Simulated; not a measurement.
# O12F4K12C4, a composed functional: a self-consistent calculation at fixed positions

Program: an electronic-structure code (development build), plane waves with its own PAW datasets. The cell is a slab in vacuum. It was generated, and needn't be a real material.

## Input

Lengths are in Å, energies in eV and positions fractional. Keys for the starting density, mixing and convergence are left out.

```yaml
crystal:
  lattice:
    - [7.035766, 0.0, 0.0]
    - [3.134901, 6.242061, 0.0]
    - [0.0, 0.0, 22.654627]
  atoms:
    - { symbol: O, position: [0.133995, 0.970009, 0.186456] }
    - { symbol: O, position: [0.429577, 0.282422, 0.450034] }
    - { symbol: O, position: [0.833866, 0.192659, 0.231434] }
    - { symbol: O, position: [0.127368, 0.504163, 0.497465] }
    - { symbol: O, position: [0.764323, 0.59619, 0.012949] }
    - { symbol: O, position: [0.05686, 0.904688, 0.276618] }
    - { symbol: O, position: [0.238335, 0.41913, 0.144663] }
    - { symbol: O, position: [0.530489, 0.73108, 0.410114] }
    - { symbol: O, position: [0.52811, 0.202041, 0.099148] }
    - { symbol: O, position: [0.840552, 0.498838, 0.361581] }
    - { symbol: O, position: [0.307805, 0.49076, 0.054357] }
    - { symbol: O, position: [0.608883, 0.798908, 0.319586] }
    - { symbol: F, position: [0.039437, 0.039149, 0.03338] }
    - { symbol: F, position: [0.340934, 0.35366, 0.298271] }
    - { symbol: F, position: [0.683271, 0.695924, 0.166577] }
    - { symbol: F, position: [0.985452, 7.1e-05, 0.429697] }
    - { symbol: K, position: [0.408668, 0.837327, 0.083075] }
    - { symbol: K, position: [0.697218, 0.163209, 0.346579] }
    - { symbol: K, position: [0.445266, 0.581055, 0.232365] }
    - { symbol: K, position: [0.735751, 0.896336, 0.496534] }
    - { symbol: K, position: [0.881416, 0.320712, 0.118481] }
    - { symbol: K, position: [0.17193, 0.63369, 0.382228] }
    - { symbol: K, position: [0.965441, 0.546, 0.250992] }
    - { symbol: K, position: [0.257074, 0.858556, 0.515866] }
    - { symbol: K, position: [0.921743, 0.80048, 0.099535] }
    - { symbol: K, position: [0.217385, 0.116418, 0.364333] }
    - { symbol: K, position: [0.488117, 0.066941, 0.214768] }
    - { symbol: K, position: [0.779021, 0.380454, 0.480087] }
    - { symbol: C, position: [0.013026, 0.022205, 0.231787] }
    - { symbol: C, position: [0.30555, 0.332401, 0.497745] }
    - { symbol: C, position: [0.36637, 0.361354, 0.103058] }
    - { symbol: C, position: [0.655152, 0.685856, 0.365538] }
kpoints:
  mp_grid: { grid: [3, 3, 1], shift: [0.5, 0.0, 0.0] }
magnetization:
  spin_polarized: false
scf:
  occupations: { method: fermi_dirac, width: 0.0161 }
  lower_state_search: "off"
hamiltonian:
  pseudopotentials: { kind: paw }
  xc: { exchange: { pbe: 0.17, b88: 0.83 }, correlation: pbe }
basis:
  ecutwfc: 420
```

## Result

- Free energy: -29573.4684 eV per cell, -924.1709 eV per atom (its zero depends on the PAW datasets)
- Energy extrapolated to zero smearing: -29573.4456 eV per cell
- Valence electrons: 224
- k-points at the start of the run: 5
- Spin: not polarised

Electrons near each atom are the smooth valence density's integral over a sphere (radii in Å: O 0.95, F 0.96, K 1.40, C 1.06). The spheres may overlap, only waves up to 11 Å⁻¹ are summed, and the values aren't ionic charges.

| Atom | Electrons |
|---|---|
| O 1 | 5.96 |
| O 2 | 5.85 |
| O 3 | 5.95 |
| O 4 | 5.89 |
| O 5 | 5.21 |
| O 6 | 6.01 |
| O 7 | 6.01 |
| O 8 | 5.95 |
| O 9 | 6.07 |
| O 10 | 5.83 |
| O 11 | 5.71 |
| O 12 | 5.98 |
| F 13 | 6.62 |
| F 14 | 6.72 |
| F 15 | 6.71 |
| F 16 | 6.71 |
| K 17 | 7.85 |
| K 18 | 7.88 |
| K 19 | 7.87 |
| K 20 | 7.84 |
| K 21 | 7.87 |
| K 22 | 7.88 |
| K 23 | 7.87 |
| K 24 | 7.82 |
| K 25 | 7.86 |
| K 26 | 7.87 |
| K 27 | 7.87 |
| K 28 | 7.84 |
| C 29 | 6.16 |
| C 30 | 4.90 |
| C 31 | 6.37 |
| C 32 | 5.83 |

Long-wave Fourier components of the smooth valence density, as the integral over the cell of the density times exp(-iG·r), in electrons:

| h k l | d, Å | Re | Im |
|---|---|---|---|
| 0 0 1 | 22.655 | -21.1 | -132 |
| 0 0 2 | 11.327 | 11.2 | -3.68 |
| 0 0 3 | 7.551 | -19.6 | -36.2 |
| 1 0 0 | 6.287 | 3.88 | -3.09 |
| 0 1 0 | 6.242 | -2.00 | 4.21 |
| 1 0 1 | 6.058 | 1.38 | 1.30 |
| 1 0 -1 | 6.058 | 0.62 | 1.45 |
| 0 1 1 | 6.018 | -2.23 | 0.60 |
| 0 1 -1 | 6.018 | -1.03 | -0.34 |
| 1 1 0 | 5.966 | 2.75 | 1.30 |
| 1 1 1 | 5.770 | 2.25 | -5.11 |
| 1 1 -1 | 5.770 | 1.01 | -2.77 |
| 0 0 4 | 5.664 | 9.04 | -7.51 |
| 1 0 2 | 5.497 | -1.93 | -3.02 |

This state isn't known to be the ground state.
